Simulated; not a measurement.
# Rh3Re, r2SCAN: a self-consistent calculation at fixed positions

Program: an electronic-structure code (development build), plane waves with its own PAW datasets. The cell is a known structure type with other elements put in, at an estimated volume. It was generated, and needn't be a real material.

## Input

Lengths are in Å, energies in eV and positions fractional. Keys for the starting density, mixing and convergence are left out.

```yaml
crystal:
  lattice:
    - [3.78743, 0.0, 0.0]
    - [0.0, 3.78743, 0.0]
    - [0.0, 0.0, 3.78743]
  atoms:
    - { symbol: Rh, position: [0.0, 0.5, 0.5] }
    - { symbol: Rh, position: [0.5, 0.0, 0.5] }
    - { symbol: Rh, position: [0.5, 0.5, 0.0] }
    - { symbol: Re, position: [0.0, 0.0, 0.0] }
kpoints:
  mp_grid: { grid: [5, 5, 5], shift: [0.0, 0.0, 0.0] }
magnetization:
  spin_polarized: false
scf:
  occupations: { method: gaussian, width: 0.0112 }
  lower_state_search: "off"
hamiltonian:
  pseudopotentials: { kind: paw }
  xc: r2scan
basis:
  ecutwfc: 500
```

## Result

- Free energy: -30126.6820 eV per cell, -7531.6705 eV per atom (its zero depends on the PAW datasets)
- Energy extrapolated to zero smearing: -30126.6813 eV per cell
- Valence electrons: 66
- k-points at the start of the run: 10
- Spin: not polarised

Electrons near each atom are the smooth valence density's integral over a sphere (radii in Å: Rh 1.40, Re 1.40). The spheres may overlap, only waves up to 11 Å⁻¹ are summed, and the values aren't ionic charges.

| Atom | Electrons |
|---|---|
| Rh 1 | 16.64 |
| Rh 2 | 16.64 |
| Rh 3 | 16.64 |
| Re 4 | 13.79 |

Long-wave Fourier components of the smooth valence density, as its integral over the cell times exp(-iG·r), in electrons:

| h k l | d, Å | Re | Im |
|---|---|---|---|
| 0 0 1 | 3.787 | -2.49 | 0.00 |
| 0 1 0 | 3.787 | -2.49 | 0.00 |
| 1 0 0 | 3.787 | -2.49 | 0.00 |
| 0 1 1 | 2.678 | -2.46 | 0.00 |
| 0 1 -1 | 2.678 | -2.46 | 0.00 |
| 1 0 1 | 2.678 | -2.46 | 0.00 |
| 1 0 -1 | 2.678 | -2.46 | 0.00 |
| 1 1 0 | 2.678 | -2.46 | 0.00 |
| 1 -1 0 | 2.678 | -2.46 | 0.00 |
| 1 1 1 | 2.187 | 27.9 | 0.00 |
| 1 1 -1 | 2.187 | 27.9 | 0.00 |
| 1 -1 1 | 2.187 | 27.9 | 0.00 |
| 1 -1 -1 | 2.187 | 27.9 | 0.00 |
| 0 0 2 | 1.894 | 22.3 | 0.00 |

This state isn't known to be the ground state.
